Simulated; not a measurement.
# BaAu2Sb2, PBE: a self-consistent calculation at fixed positions

Program: an electronic-structure code (development build), plane waves with its own PAW datasets. The cell is a crystal's, with a point defect. It was generated, and needn't be a real material.

## Input

Lengths are in Å, energies in eV and positions fractional. Keys for the starting density, mixing and convergence are left out.

```yaml
crystal:
  lattice:
    - [2.379624, 4.251364, 0.118573]
    - [-2.315726, 4.214473, 0.088683]
    - [0.058617, 0.234661, 8.922092]
  atoms:
    - { symbol: Ba, position: [0.986713, 0.025504, 0.497128] }
    - { symbol: Au, position: [0.298008, 0.412811, 0.281199] }
    - { symbol: Au, position: [0.736071, 0.55754, 0.74453] }
    - { symbol: Sb, position: [0.301718, 0.352578, 0.776798] }
    - { symbol: Sb, position: [0.729103, 0.679552, 0.243046] }
kpoints:
  mp_grid: { grid: [4, 5, 2], shift: [0.0, 0.5, 0.5] }
magnetization:
  spin_polarized: false
scf:
  occupations: { method: fermi_dirac }
  lower_state_search: "off"
hamiltonian:
  pseudopotentials: { kind: paw }
  xc: pbe
basis:
  ecutwfc: 420
```

## Result

- Free energy: -45217.6493 eV per cell, -9043.5299 eV per atom (its zero depends on the PAW datasets)
- Energy extrapolated to zero smearing: -45217.5703 eV per cell
- Valence electrons: 78
- k-points at the start of the run: 20
- Spin: not polarised

Electrons near each atom are the smooth valence density's integral over a sphere (radii in Å: Ba 1.40, Au 1.40, Sb 1.40). The spheres may overlap, only waves up to 11 Å⁻¹ are summed, and the values aren't ionic charges.

| Atom | Electrons |
|---|---|
| Ba 1 | 7.40 |
| Au 2 | 17.93 |
| Au 3 | 17.92 |
| Sb 4 | 13.15 |
| Sb 5 | 13.18 |

Long-wave Fourier components of the smooth valence density, as its integral over the cell times exp(-iG·r), in electrons:

| h k l | d, Å | Re | Im |
|---|---|---|---|
| 0 0 1 | 8.913 | -9.72 | -0.02 |
| 0 0 2 | 4.457 | -45.3 | 7.72 |
| 1 1 0 | 4.228 | -17.8 | 2.81 |
| 1 0 0 | 4.131 | -5.13 | 1.55 |
| 0 1 0 | 4.079 | -31.9 | -2.12 |
| 1 1 1 | 3.897 | 6.98 | 1.87 |
| 1 0 1 | 3.800 | -11.3 | 1.31 |
| 1 1 -1 | 3.748 | -17.6 | -3.01 |
| 0 1 1 | 3.728 | 2.60 | -2.12 |
| 1 0 -1 | 3.698 | 2.14 | -0.32 |
| 0 1 -1 | 3.690 | -8.70 | 4.08 |
| 1 1 2 | 3.148 | 14.1 | -3.52 |
| 1 0 2 | 3.085 | 20.6 | -3.90 |
| 0 1 2 | 3.030 | 38.3 | -4.71 |

This state isn't known to be the ground state.
